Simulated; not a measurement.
# Au4Rb4O4, PBE: a self-consistent calculation at fixed positions

Program: an electronic-structure code (development build), plane waves with its own PAW datasets. The cell matches entry 8101135 of the Crystallography Open Database, at 0.987 times its volume per atom.

## Input

Lengths are in Å, energies in eV and positions fractional. Keys for the starting density, mixing and convergence are left out.

```yaml
crystal:
  lattice:
    - [0.0, 0.0, 5.792971]
    - [4.94602, -4.94602, 2.896485]
    - [4.94602, 4.94602, -2.896485]
  atoms:
    - { symbol: Au, position: [0.1482, 0.0, 0.2964] }
    - { symbol: Au, position: [0.1482, 0.7036, 0.0] }
    - { symbol: Au, position: [0.8518, 1.0, 0.7036] }
    - { symbol: Au, position: [0.8518, 0.2964, 0.0] }
    - { symbol: Rb, position: [0.5, 0.682, 0.682] }
    - { symbol: Rb, position: [0.182, 0.318, 0.682] }
    - { symbol: Rb, position: [0.5, 0.318, 0.318] }
    - { symbol: Rb, position: [0.818, 0.682, 0.318] }
    - { symbol: O, position: [0.0, 0.378, 0.378] }
    - { symbol: O, position: [0.378, 0.622, 0.378] }
    - { symbol: O, position: [0.0, 0.622, 0.622] }
    - { symbol: O, position: [0.622, 0.378, 0.622] }
kpoints:
  mp_grid: { grid: [4, 3, 3], shift: [0.0, 0.0, 0.0] }
magnetization:
  spin_polarized: false
scf:
  occupations: { method: fermi_dirac }
  lower_state_search: "off"
hamiltonian:
  pseudopotentials: { kind: paw }
  xc: pbe
basis:
  ecutwfc: 420
```

## Result

- Free energy: -67922.9543 eV per cell, -5660.2462 eV per atom (its zero depends on the PAW datasets)
- Energy extrapolated to zero smearing: -67922.8623 eV per cell
- Valence electrons: 136
- k-points at the start of the run: 14
- Spin: not polarised

Electrons near each atom are the smooth valence density's integral over a sphere (radii in Å: Au 1.40, Rb 1.40, O 0.95). The spheres may overlap, only waves up to 11 Å⁻¹ are summed, and the values aren't ionic charges.

| Atom | Electrons |
|---|---|
| Au 1 | 17.57 |
| Au 2 | 17.57 |
| Au 3 | 17.57 |
| Au 4 | 17.57 |
| Rb 5 | 7.74 |
| Rb 6 | 7.74 |
| Rb 7 | 7.74 |
| Rb 8 | 7.74 |
| O 9 | 5.46 |
| O 10 | 5.46 |
| O 11 | 5.46 |
| O 12 | 5.46 |

Long-wave Fourier components of the smooth valence density, as the integral over the cell of the density times exp(-iG·r), in electrons:

| h k l | d, Å | Re | Im |
|---|---|---|---|
| 0 1 0 | 6.995 | -4.74 | 0.00 |
| 0 0 1 | 6.995 | -4.74 | 0.00 |
| 1 0 0 | 4.999 | 33.1 | 0.00 |
| 1 0 -1 | 4.999 | 33.1 | 0.00 |
| 1 1 0 | 4.999 | 33.1 | 0.00 |
| 1 1 -1 | 4.999 | 33.1 | 0.00 |
| 0 1 1 | 4.946 | -2.11 | 0.00 |
| 0 1 -1 | 4.946 | -2.11 | 0.00 |
| 1 2 0 | 3.516 | -4.85 | 0.00 |
| 1 -1 -1 | 3.516 | -4.85 | 0.00 |
| 1 0 1 | 3.516 | -4.85 | 0.00 |
| 1 0 -2 | 3.516 | -4.85 | 0.00 |
| 1 1 1 | 3.516 | -4.85 | 0.00 |
| 1 1 -2 | 3.516 | -4.85 | 0.00 |

This state isn't known to be the ground state.
